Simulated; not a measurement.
# Ag2, a composed functional: a self-consistent calculation at fixed positions

Program: an electronic-structure code (development build), plane waves with its own PAW datasets. The cell is a known structure type with other elements put in, at an estimated volume. It was generated, and needn't be a real material.

## Input

Lengths are in Å, energies in eV and positions fractional. Keys for the starting density, mixing and convergence are left out.

```yaml
crystal:
  lattice:
    - [4.69938297, 0.73765781, 2.03080756]
    - [-1.63375162, 0.98133896, 2.0782874]
    - [0.05504901, -1.72290877, 2.01357925]
  atoms:
    - { symbol: Ag, position: [0.960902, 0.912741, 0.071295] }
    - { symbol: Ag, position: [0.523291, 0.519445, 0.992996] }
kpoints:
  mp_grid: { grid: [4, 7, 7], shift: [0.0, 0.5, 0.0] }
magnetization:
  spin_polarized: false
scf:
  occupations: { method: fermi_dirac }
  lower_state_search: "off"
hamiltonian:
  pseudopotentials: { kind: paw }
  xc: { exchange: r2scan, correlation: pbe }
basis:
  ecutwfc: 500
```

## Result

- Free energy: -15206.4742 eV per cell, -7603.2371 eV per atom (its zero depends on the PAW datasets)
- Energy extrapolated to zero smearing: -15206.4656 eV per cell
- Valence electrons: 38
- k-points at the start of the run: 99
- Spin: not polarised

Electrons near each atom are the smooth valence density's integral over a sphere (radii in Å: Ag 1.40). The spheres may overlap, only waves up to 11 Å⁻¹ are summed, and the values aren't ionic charges.

| Atom | Electrons |
|---|---|
| Ag 1 | 18.27 |
| Ag 2 | 18.27 |

Long-wave Fourier components of the smooth valence density, as its integral over the cell times exp(-iG·r), in electrons:

| h k l | d, Å | Re | Im |
|---|---|---|---|
| 1 0 0 | 4.837 | -0.31 | 6.25 |
| 1 -1 0 | 2.585 | 21.8 | -3.60 |
| 0 1 0 | 2.562 | -1.55 | 7.16 |
| 1 0 1 | 2.462 | -0.16 | -1.03 |
| 2 0 0 | 2.418 | 19.3 | 1.92 |
| 0 0 1 | 2.389 | 19.7 | -4.02 |
| 0 1 1 | 2.217 | -0.02 | 1.70 |
| 2 -1 0 | 2.074 | 0.12 | 1.03 |
| 1 1 1 | 2.047 | 16.6 | 1.01 |
| 2 0 1 | 2.040 | 17.0 | -1.75 |
| 1 1 0 | 2.039 | 14.3 | 3.85 |
| 1 -1 -1 | 1.985 | 16.5 | 0.64 |
| 1 0 -1 | 1.921 | -1.69 | 6.59 |
| 2 1 1 | 1.669 | -0.64 | 5.79 |

This state isn't known to be the ground state.
